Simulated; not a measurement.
# Ga4Cu2, PBE with spin-orbit coupling: a self-consistent calculation at fixed positions

Program: an electronic-structure code (development build), plane waves with its own PAW datasets. The cell is strained, with displaced atoms. It was generated, and needn't be a real material.

## Input

Lengths are in Å, energies in eV and positions fractional. Keys for the starting density, mixing and convergence are left out.

```yaml
crystal:
  lattice:
    - [5.662553, -0.035602, 0.024953]
    - [-0.017801, 2.747278, -0.030791]
    - [0.025742, -0.063529, 5.956482]
  atoms:
    - { symbol: Ga, position: [0.237568, 0.524606, 0.299813] }
    - { symbol: Ga, position: [0.76517, 0.497443, 0.310221] }
    - { symbol: Ga, position: [0.250556, 0.499828, 0.717151] }
    - { symbol: Ga, position: [0.740942, 0.517516, 0.695248] }
    - { symbol: Cu, position: [0.004642, 0.980449, 0.997074], spin: 1, spin_axis: [0.00432, -0.01066, 0.99993] }
    - { symbol: Cu, position: [0.495801, 0.016377, 0.006783], spin: 1, spin_axis: [0.00432, -0.01066, 0.99993] }
kpoints:
  mp_grid: { grid: [3, 7, 3], shift: [0.5, 0.5, 0.0] }
magnetization:
  noncollinear: true
  spin_orbit: true
scf:
  occupations: { method: fermi_dirac }
hamiltonian:
  pseudopotentials: { kind: paw_fr }
  xc: pbe
basis:
  ecutwfc: 420
```

## Result

- Free energy: -28383.7371 eV per cell, -4730.6228 eV per atom (its zero depends on the PAW datasets)
- Energy extrapolated to zero smearing: -28383.7209 eV per cell
- Valence electrons: 90
- k-points at the start of the run: 63
- Spin: spinor wavefunctions, with every site's spin moment under 0.01 μB

Electrons near each atom are the smooth valence density's integral over a sphere (radii in Å: Ga 1.40, Cu 1.40). The spheres may overlap, only waves up to 11 Å⁻¹ are summed, and the values aren't ionic charges.

| Atom | Electrons |
|---|---|
| Ga 1 | 12.17 |
| Ga 2 | 12.18 |
| Ga 3 | 12.18 |
| Ga 4 | 12.15 |
| Cu 5 | 18.69 |
| Cu 6 | 18.64 |

Long-wave Fourier components of the smooth valence density, as its integral over the cell times exp(-iG·r), in electrons:

| h k l | d, Å | Re | Im |
|---|---|---|---|
| 0 0 1 | 5.955 | 21.0 | 0.04 |
| 1 0 0 | 5.662 | 1.29 | -1.01 |
| 1 0 1 | 4.121 | -0.25 | -4.23 |
| 1 0 -1 | 4.086 | -0.56 | -1.62 |
| 0 0 2 | 2.978 | -0.10 | 1.44 |
| 2 0 0 | 2.831 | -6.55 | -0.72 |
| 0 1 0 | 2.747 | -6.63 | 2.41 |
| 1 0 2 | 2.645 | 0.42 | 4.10 |
| 1 0 -2 | 2.626 | -1.78 | -1.73 |
| 2 0 1 | 2.565 | 37.9 | -0.79 |
| 2 0 -1 | 2.548 | 35.6 | 0.88 |
| 0 1 -1 | 2.515 | 36.2 | 0.32 |
| 1 -1 0 | 2.484 | -1.43 | -3.78 |
| 0 1 1 | 2.474 | 36.1 | -1.04 |

This state isn't known to be the ground state.
